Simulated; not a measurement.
# NaWF3, r2SCAN: a self-consistent calculation at fixed positions

Program: an electronic-structure code (development build), plane waves with its own PAW datasets. The cell is a known structure type with other elements put in, at an estimated volume. It was generated, and needn't be a real material.

## Input

Lengths are in Å, energies in eV and positions fractional. Keys for the starting density, mixing and convergence are left out.

```yaml
crystal:
  lattice:
    - [4.009706, 0.0, 0.0]
    - [0.0, 4.009706, 0.0]
    - [0.0, 0.0, 4.009706]
  atoms:
    - { symbol: Na, position: [0.0, 0.0, 0.0] }
    - { symbol: W, position: [0.5, 0.5, 0.5] }
    - { symbol: F, position: [0.5, 0.5, 0.0] }
    - { symbol: F, position: [0.0, 0.5, 0.5] }
    - { symbol: F, position: [0.5, 0.0, 0.5] }
kpoints:
  mp_grid: { grid: [5, 5, 5], shift: [0.0, 0.0, 0.0] }
magnetization:
  spin_polarized: false
scf:
  occupations: { method: fermi_dirac }
  lower_state_search: "off"
hamiltonian:
  pseudopotentials: { kind: paw }
  xc: r2scan
basis:
  ecutwfc: 500
```

## Result

- Free energy: -14313.2811 eV per cell, -2862.6562 eV per atom (its zero depends on the PAW datasets)
- Energy extrapolated to zero smearing: -14313.2055 eV per cell
- Valence electrons: 44
- k-points at the start of the run: 10
- Spin: not polarised

Electrons near each atom are the smooth valence density's integral over a sphere (radii in Å: Na 1.40, W 1.40, F 0.96). The spheres may overlap, only waves up to 11 Å⁻¹ are summed, and the values aren't ionic charges.

| Atom | Electrons |
|---|---|
| Na 1 | 8.19 |
| W 2 | 13.12 |
| F 3 | 6.83 |
| F 4 | 6.83 |
| F 5 | 6.83 |

Long-wave Fourier components of the smooth valence density, as its integral over the cell times exp(-iG·r), in electrons:

| h k l | d, Å | Re | Im |
|---|---|---|---|
| 0 0 1 | 4.010 | -8.34 | 0.00 |
| 0 1 0 | 4.010 | -8.34 | 0.00 |
| 1 0 0 | 4.010 | -8.34 | 0.00 |
| 0 1 1 | 2.835 | 8.16 | 0.00 |
| 0 1 -1 | 2.835 | 8.16 | 0.00 |
| 1 0 1 | 2.835 | 8.16 | 0.00 |
| 1 0 -1 | 2.835 | 8.16 | 0.00 |
| 1 1 0 | 2.835 | 8.16 | 0.00 |
| 1 -1 0 | 2.835 | 8.16 | 0.00 |
| 1 1 1 | 2.315 | 14.3 | 0.00 |
| 1 1 -1 | 2.315 | 14.3 | 0.00 |
| 1 -1 1 | 2.315 | 14.3 | 0.00 |
| 1 -1 -1 | 2.315 | 14.3 | 0.00 |
| 0 0 2 | 2.005 | 21.3 | 0.00 |

This state isn't known to be the ground state.
